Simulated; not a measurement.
# Si2Ir2Ho, PBE: a self-consistent calculation at fixed positions

Program: an electronic-structure code (development build), plane waves with its own PAW datasets. The cell is strained, with displaced atoms. It was generated, and needn't be a real material.

## Input

Lengths are in Å, energies in eV and positions fractional. Keys for the starting density, mixing and convergence are left out.

```yaml
crystal:
  lattice:
    - [-0.015776, 4.117278, -0.003003]
    - [4.108087, -0.015776, 0.020852]
    - [2.021117, 2.054356, -4.914757]
  atoms:
    - { symbol: Si, position: [0.372588, 0.377747, 0.24386] }
    - { symbol: Si, position: [0.620312, 0.613075, 0.756929] }
    - { symbol: Ir, position: [0.767352, 0.256159, 0.485556] }
    - { symbol: Ir, position: [0.24937, 0.756846, 0.504002] }
    - { symbol: Ho, position: [0.005297, 0.002329, 0.999161] }
kpoints:
  mp_grid: { grid: [5, 5, 4], shift: [0.5, 0.0, 0.0] }
magnetization:
  spin_polarized: false
scf:
  occupations: { method: fermi_dirac }
  lower_state_search: "off"
hamiltonian:
  pseudopotentials: { kind: paw }
  xc: pbe
basis:
  ecutwfc: 420
```

## Result

- Free energy: -36464.3120 eV per cell, -7292.8624 eV per atom (its zero depends on the PAW datasets)
- Energy extrapolated to zero smearing: -36463.9642 eV per cell
- Valence electrons: 63
- k-points at the start of the run: 51
- Spin: not polarised

Electrons near each atom are the smooth valence density's integral over a sphere (radii in Å: Si 1.40, Ir 1.40, Ho 1.40). The spheres may overlap, only waves up to 11 Å⁻¹ are summed, and the values aren't ionic charges.

| Atom | Electrons |
|---|---|
| Si 1 | 4.08 |
| Si 2 | 3.97 |
| Ir 3 | 16.24 |
| Ir 4 | 16.23 |
| Ho 5 | 18.96 |

Long-wave Fourier components of the smooth valence density, as its integral over the cell times exp(-iG·r), in electrons:

| h k l | d, Å | Re | Im |
|---|---|---|---|
| 0 0 1 | 4.923 | -9.93 | -0.82 |
| 0 1 0 | 3.805 | 13.0 | -0.31 |
| 1 0 1 | 3.800 | 13.0 | -0.49 |
| 1 0 0 | 3.797 | 14.4 | -0.66 |
| 0 1 1 | 3.778 | 11.6 | -0.20 |
| 1 -1 0 | 2.919 | -4.07 | -0.03 |
| 1 1 1 | 2.897 | -4.04 | 0.72 |
| 0 1 -1 | 2.577 | 13.8 | -0.28 |
| 1 0 2 | 2.568 | 11.9 | -0.27 |
| 1 0 -1 | 2.565 | 11.0 | -0.28 |
| 0 1 2 | 2.552 | 14.8 | 0.02 |
| 1 -1 1 | 2.520 | 28.2 | 0.18 |
| 1 1 0 | 2.503 | 27.8 | -2.08 |
| 1 -1 -1 | 2.502 | 27.8 | -1.00 |

This state isn't known to be the ground state.
